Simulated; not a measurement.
# NS2Cl6Sb, PBE: a self-consistent calculation at fixed positions

Program: an electronic-structure code (development build), plane waves with its own PAW datasets. The cell is strained, with displaced atoms. It was generated, and needn't be a real material.

## Input

Lengths are in Å, energies in eV and positions fractional. Keys for the starting density, mixing and convergence are left out.

```yaml
crystal:
  lattice:
    - [0.034094, 0.035203, 7.513776]
    - [4.626745, -3.868423, 3.759452]
    - [4.786257, 4.094143, -3.714609]
  atoms:
    - { symbol: "N", position: [0.003903, 0.508328, 0.506445] }
    - { symbol: S, position: [0.179901, 0.337411, 0.671843] }
    - { symbol: S, position: [0.840373, 0.681712, 0.325001] }
    - { symbol: Cl, position: [0.28571, 0.696804, 0.292274] }
    - { symbol: Cl, position: [0.682538, 0.305417, 0.689779] }
    - { symbol: Sb, position: [0.023643, 0.984795, 0.999436] }
    - { symbol: Cl, position: [0.257885, 0.182086, 0.207166] }
    - { symbol: Cl, position: [0.242577, 0.828075, 0.824442] }
    - { symbol: Cl, position: [0.771437, 0.179021, 0.186718] }
    - { symbol: Cl, position: [0.767443, 0.805866, 0.819025] }
kpoints:
  mp_grid: { grid: [4, 3, 3], shift: [0.0, 0.0, 0.5] }
magnetization:
  spin_polarized: false
scf:
  occupations: { method: cold, width: 0.0495 }
  lower_state_search: "off"
hamiltonian:
  pseudopotentials: { kind: paw }
  xc: pbe
basis:
  ecutwfc: 420
```

## Result

- Free energy: -15151.1546 eV per cell, -1515.1155 eV per atom (its zero depends on the PAW datasets)
- Energy extrapolated to zero smearing: -15151.1546 eV per cell
- Valence electrons: 74
- k-points at the start of the run: 19
- Spin: not polarised

Electrons near each atom are the smooth valence density's integral over a sphere (radii in Å: N 1.02, S 1.32, Cl 1.28, Sb 1.40). The spheres may overlap, only waves up to 11 Å⁻¹ are summed, and the values aren't ionic charges.

| Atom | Electrons |
|---|---|
| N 1 | 5.85 |
| S 2 | 6.42 |
| S 3 | 6.12 |
| Cl 4 | 6.21 |
| Cl 5 | 6.13 |
| Sb 6 | 13.01 |
| Cl 7 | 6.12 |
| Cl 8 | 6.21 |
| Cl 9 | 6.13 |
| Cl 10 | 6.13 |

Long-wave Fourier components of the smooth valence density, as its integral over the cell times exp(-iG·r), in electrons:

| h k l | d, Å | Re | Im |
|---|---|---|---|
| 0 0 1 | 6.239 | 9.17 | -0.63 |
| 0 1 0 | 5.950 | 9.51 | 1.69 |
| 1 1 0 | 5.896 | 10.6 | 1.66 |
| 1 0 -1 | 5.845 | 11.4 | -0.63 |
| 1 0 0 | 5.499 | 18.5 | -2.45 |
| 1 1 -1 | 5.448 | 18.1 | -1.46 |
| 0 1 1 | 4.702 | 19.6 | 1.52 |
| 0 1 -1 | 3.995 | 21.5 | 2.93 |
| 2 1 -1 | 3.757 | 11.1 | -1.37 |
| 1 1 1 | 3.646 | 14.3 | -1.52 |
| 1 0 -2 | 3.607 | 11.9 | -1.31 |
| 1 2 0 | 3.514 | 13.3 | -1.39 |
| 1 -1 -1 | 3.506 | 11.7 | -2.64 |
| 1 0 1 | 3.366 | 2.60 | -1.76 |

This state isn't known to be the ground state.
